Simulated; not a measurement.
# Li4Se2, LDA: a self-consistent calculation at fixed positions

Program: an electronic-structure code (development build), plane waves with its own PAW datasets. The cell is a known structure type with other elements put in, at an estimated volume, with no exact symmetry. It was generated, and needn't be a real material.

## Input

Lengths are in Å, energies in eV and positions fractional. Keys for the starting density, mixing and convergence are left out.

```yaml
crystal:
  lattice:
    - [-5.77691945, 2.94117392, 2.86044845]
    - [2.89071629, 0.01434756, 2.85061403]
    - [2.85912729, 2.83657151, 0.04593755]
  atoms:
    - { symbol: Li, position: [0.131509, 0.332353, 0.437087] }
    - { symbol: Li, position: [0.639291, 0.956548, 0.870403] }
    - { symbol: Li, position: [0.374455, 0.089858, 0.156137] }
    - { symbol: Li, position: [0.85053, 0.572376, 0.698999] }
    - { symbol: Se, position: [0.013726, 0.031837, 0.97578] }
    - { symbol: Se, position: [0.495234, 0.427792, 0.559768] }
kpoints:
  mp_grid: { grid: [3, 5, 5], shift: [0.5, 0.0, 0.0] }
magnetization:
  spin_polarized: false
scf:
  occupations: { method: fermi_dirac }
  lower_state_search: "off"
hamiltonian:
  pseudopotentials: { kind: paw }
  xc: lda
basis:
  ecutwfc: 420
```

## Result

- Free energy: -11579.9202 eV per cell, -1929.9867 eV per atom (its zero depends on the PAW datasets)
- Energy extrapolated to zero smearing: -11579.9202 eV per cell
- Valence electrons: 44
- k-points at the start of the run: 38
- Spin: not polarised

Electrons near each atom are the smooth valence density's integral over a sphere (radii in Å: Li 1.40, Se 1.40). The spheres may overlap, only waves up to 11 Å⁻¹ are summed, and the values aren't ionic charges.

| Atom | Electrons |
|---|---|
| Li 1 | 3.23 |
| Li 2 | 3.28 |
| Li 3 | 3.10 |
| Li 4 | 3.03 |
| Se 5 | 15.23 |
| Se 6 | 15.27 |

Long-wave Fourier components of the smooth valence density, as its integral over the cell times exp(-iG·r), in electrons:

| h k l | d, Å | Re | Im |
|---|---|---|---|
| 1 0 0 | 6.684 | -0.23 | -1.39 |
| 1 -1 -1 | 3.468 | -0.90 | -0.04 |
| 0 1 0 | 3.419 | 1.79 | -9.04 |
| 0 0 1 | 3.407 | 0.69 | 7.14 |
| 2 0 0 | 3.342 | 22.2 | -1.38 |
| 0 1 1 | 3.321 | 24.3 | 0.15 |
| 1 -1 0 | 3.298 | 21.2 | -3.69 |
| 1 0 -1 | 3.250 | 22.9 | 2.08 |
| 2 -1 -1 | 2.881 | 14.2 | -2.91 |
| 1 0 1 | 2.858 | 13.6 | -1.13 |
| 1 1 0 | 2.841 | 12.9 | 1.31 |
| 1 1 1 | 2.645 | -0.37 | -1.74 |
| 2 -1 0 | 2.644 | 1.90 | 3.55 |
| 2 0 -1 | 2.600 | 0.00 | -5.78 |

This state isn't known to be the ground state.
